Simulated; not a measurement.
# Bi2CO4, r2SCAN: a self-consistent calculation at fixed positions

Program: an electronic-structure code (development build), plane waves with its own PAW datasets. The cell is a crystal's, with a point defect. It was generated, and needn't be a real material.

## Input

Lengths are in Å, energies in eV and positions fractional. Keys for the starting density, mixing and convergence are left out.

```yaml
crystal:
  lattice:
    - [0.02428, 3.918126, 0.008076]
    - [3.787908, 0.024299, -0.110898]
    - [2.102282, 1.956914, -6.779063]
  atoms:
    - { symbol: Bi, position: [0.996645, 0.998455, 0.013547] }
    - { symbol: Bi, position: [0.653258, 0.673083, 0.625294] }
    - { symbol: C, position: [0.344232, 0.334757, 0.340725] }
    - { symbol: O, position: [0.592104, 0.102613, 0.784375] }
    - { symbol: O, position: [0.58117, 0.296679, 0.392939] }
    - { symbol: O, position: [0.004833, 0.299733, 0.405029] }
    - { symbol: O, position: [0.41899, 0.446872, 0.107096] }
kpoints:
  mp_grid: { grid: [5, 5, 3], shift: [0.5, 0.0, 0.0] }
magnetization:
  spin_polarized: false
scf:
  occupations: { method: gaussian, width: 0.0536 }
  lower_state_search: "off"
hamiltonian:
  pseudopotentials: { kind: paw }
  xc: r2scan
basis:
  ecutwfc: 500
```

## Result

- Free energy: -27338.9909 eV per cell, -3905.5701 eV per atom (its zero depends on the PAW datasets)
- Energy extrapolated to zero smearing: -27338.9908 eV per cell
- Valence electrons: 58
- k-points at the start of the run: 38
- Spin: not polarised

Electrons near each atom are the smooth valence density's integral over a sphere (radii in Å: Bi 1.40, C 1.06, O 0.95). The spheres may overlap, only waves up to 11 Å⁻¹ are summed, and the values aren't ionic charges.

| Atom | Electrons |
|---|---|
| Bi 1 | 12.46 |
| Bi 2 | 12.74 |
| C 3 | 6.27 |
| O 4 | 5.70 |
| O 5 | 6.40 |
| O 6 | 6.06 |
| O 7 | 5.64 |

Long-wave Fourier components of the smooth valence density, as its integral over the cell times exp(-iG·r), in electrons:

| h k l | d, Å | Re | Im |
|---|---|---|---|
| 0 0 1 | 6.719 | -1.59 | 0.45 |
| 1 0 0 | 3.766 | -5.14 | 8.50 |
| 1 0 1 | 3.756 | -1.02 | -12.2 |
| 0 1 1 | 3.698 | 1.17 | 6.81 |
| 0 1 0 | 3.587 | -0.08 | -7.79 |
| 0 0 2 | 3.360 | 7.21 | -1.83 |
| 0 1 2 | 2.977 | 19.5 | 4.86 |
| 1 0 -1 | 2.956 | 15.2 | -1.98 |
| 1 0 2 | 2.942 | 14.0 | 3.23 |
| 0 1 -1 | 2.810 | 19.0 | -3.90 |
| 1 1 1 | 2.739 | 14.0 | 1.54 |
| 1 -1 0 | 2.704 | 13.5 | 1.24 |
| 1 1 2 | 2.572 | 3.62 | -4.43 |
| 1 -1 -1 | 2.549 | 4.98 | 2.58 |

This state isn't known to be the ground state.
